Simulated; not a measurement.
# O3Si2K2, PBE: a self-consistent calculation at fixed positions

Program: an electronic-structure code (development build), plane waves with its own PAW datasets. The cell is a known structure type with other elements put in, at an estimated volume, with no exact symmetry. It was generated, and needn't be a real material.

## Input

Lengths are in Å, energies in eV and positions fractional. Keys for the starting density, mixing and convergence are left out.

```yaml
crystal:
  lattice:
    - [2.82504245, 1.69062861, 4.61712239]
    - [-2.89475161, 1.6920474, 4.66040537]
    - [-0.03362628, -3.26845956, 4.59733277]
  atoms:
    - { symbol: O, position: [0.999742, 0.994442, 0.509778] }
    - { symbol: O, position: [0.497718, 0.992933, 0.004119] }
    - { symbol: O, position: [0.98847, 0.499802, 0.999189] }
    - { symbol: Si, position: [0.236645, 0.246404, 0.237573] }
    - { symbol: Si, position: [0.750753, 0.764603, 0.750321] }
    - { symbol: K, position: [0.017064, 0.001201, 0.996505] }
    - { symbol: K, position: [0.488082, 0.495427, 0.513502] }
kpoints:
  mp_grid: { grid: [4, 4, 4], shift: [0.0, 0.0, 0.5] }
magnetization:
  spin_polarized: false
scf:
  occupations: { method: gaussian, width: 0.0626 }
hamiltonian:
  pseudopotentials: { kind: paw }
  xc: pbe
basis:
  ecutwfc: 420
```

## Result

- Free energy: -6052.3408 eV per cell, -864.6201 eV per atom (its zero depends on the PAW datasets)
- Energy extrapolated to zero smearing: -6052.3408 eV per cell
- Valence electrons: 44
- k-points at the start of the run: 32
- Spin: not polarised

Electrons near each atom are the smooth valence density's integral over a sphere (radii in Å: O 0.95, Si 1.40, K 1.40). The spheres may overlap, only waves up to 11 Å⁻¹ are summed, and the values aren't ionic charges.

| Atom | Electrons |
|---|---|
| O 1 | 5.64 |
| O 2 | 5.64 |
| O 3 | 5.65 |
| Si 4 | 3.37 |
| Si 5 | 3.46 |
| K 6 | 7.88 |
| K 7 | 7.87 |

Long-wave Fourier components of the smooth valence density, as its integral over the cell times exp(-iG·r), in electrons:

| h k l | d, Å | Re | Im |
|---|---|---|---|
| 0 1 0 | 4.698 | 5.66 | 0.19 |
| 1 0 0 | 4.658 | 5.54 | -0.90 |
| 0 0 1 | 4.646 | 5.58 | 0.95 |
| 1 1 1 | 4.624 | -16.8 | -1.24 |
| 1 1 0 | 4.066 | 3.73 | -0.59 |
| 0 1 1 | 4.040 | 3.78 | -0.07 |
| 1 0 1 | 3.992 | 3.78 | -0.10 |
| 1 2 1 | 2.870 | 6.78 | -0.27 |
| 0 1 -1 | 2.863 | 7.01 | 0.15 |
| 1 0 -1 | 2.862 | 6.93 | -0.02 |
| 1 -1 0 | 2.860 | 7.00 | -0.44 |
| 2 1 1 | 2.835 | 6.60 | -0.72 |
| 1 1 2 | 2.820 | 6.59 | -1.29 |
| 1 2 0 | 2.458 | 4.05 | -0.87 |

This state isn't known to be the ground state.
